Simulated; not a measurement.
# Hg4Au2P4, r2SCAN: a self-consistent calculation at fixed positions

Program: an electronic-structure code (development build), plane waves with its own PAW datasets. The cell is a known structure type with other elements put in, at an estimated volume, with no exact symmetry. It was generated, and needn't be a real material.

## Input

Lengths are in Å, energies in eV and positions fractional. Keys for the starting density, mixing and convergence are left out.

```yaml
crystal:
  lattice:
    - [6.0015895, 0.08284734, 0.01984663]
    - [2.91287172, -6.35456934, -0.19196697]
    - [-0.01742058, -0.16697941, -5.38869327]
  atoms:
    - { symbol: Hg, position: [0.790481, 0.401063, 0.772468] }
    - { symbol: Hg, position: [0.201178, 0.572403, 0.258631] }
    - { symbol: Hg, position: [0.411346, 0.167721, 0.749334] }
    - { symbol: Hg, position: [0.582666, 0.856191, 0.241306] }
    - { symbol: Au, position: [0.971329, 0.010646, 0.995125] }
    - { symbol: Au, position: [0.991399, 0.977767, 0.509344] }
    - { symbol: P, position: [0.281784, 0.782427, 0.751297] }
    - { symbol: P, position: [0.698065, 0.218024, 0.276213] }
    - { symbol: P, position: [0.06657, 0.195087, 0.259759] }
    - { symbol: P, position: [0.933465, 0.795665, 0.730003] }
kpoints:
  mp_grid: { grid: [4, 3, 4], shift: [0.5, 0.5, 0.0] }
magnetization:
  spin_polarized: false
scf:
  occupations: { method: gaussian, width: 0.1263 }
  lower_state_search: "off"
hamiltonian:
  pseudopotentials: { kind: paw }
  xc: r2scan
basis:
  ecutwfc: 500
```

## Result

- Free energy: -84663.3740 eV per cell, -8466.3374 eV per atom (its zero depends on the PAW datasets)
- Energy extrapolated to zero smearing: -84663.3553 eV per cell
- Valence electrons: 138
- k-points at the start of the run: 24
- Spin: not polarised

Electrons near each atom are the smooth valence density's integral over a sphere (radii in Å: Hg 1.40, Au 1.40, P 1.39). The spheres may overlap, only waves up to 11 Å⁻¹ are summed, and the values aren't ionic charges.

| Atom | Electrons |
|---|---|
| Hg 1 | 18.57 |
| Hg 2 | 18.54 |
| Hg 3 | 18.56 |
| Hg 4 | 18.57 |
| Au 5 | 18.65 |
| Au 6 | 19.40 |
| P 7 | 5.29 |
| P 8 | 5.08 |
| P 9 | 5.33 |
| P 10 | 6.76 |

Long-wave Fourier components of the smooth valence density, as its integral over the cell times exp(-iG·r), in electrons:

| h k l | d, Å | Re | Im |
|---|---|---|---|
| 0 1 0 | 6.385 | 26.8 | -2.72 |
| 1 0 0 | 5.488 | 16.9 | 3.33 |
| 0 0 1 | 5.381 | 1.15 | 1.36 |
| 1 1 0 | 5.374 | 15.2 | 7.95 |
| 0 1 1 | 4.247 | 29.5 | -2.95 |
| 0 1 -1 | 3.994 | -30.2 | -4.17 |
| 1 0 -1 | 3.904 | 9.48 | 3.42 |
| 1 1 1 | 3.844 | 12.4 | 0.49 |
| 1 0 1 | 3.783 | -11.0 | 5.44 |
| 1 1 -1 | 3.762 | -12.6 | -9.47 |
| 1 -1 0 | 3.517 | 2.38 | 2.72 |
| 1 2 0 | 3.428 | 0.02 | 1.52 |
| 0 2 0 | 3.192 | 19.6 | 5.15 |
| 1 -1 -1 | 3.021 | -45.9 | 0.73 |

This state isn't known to be the ground state.
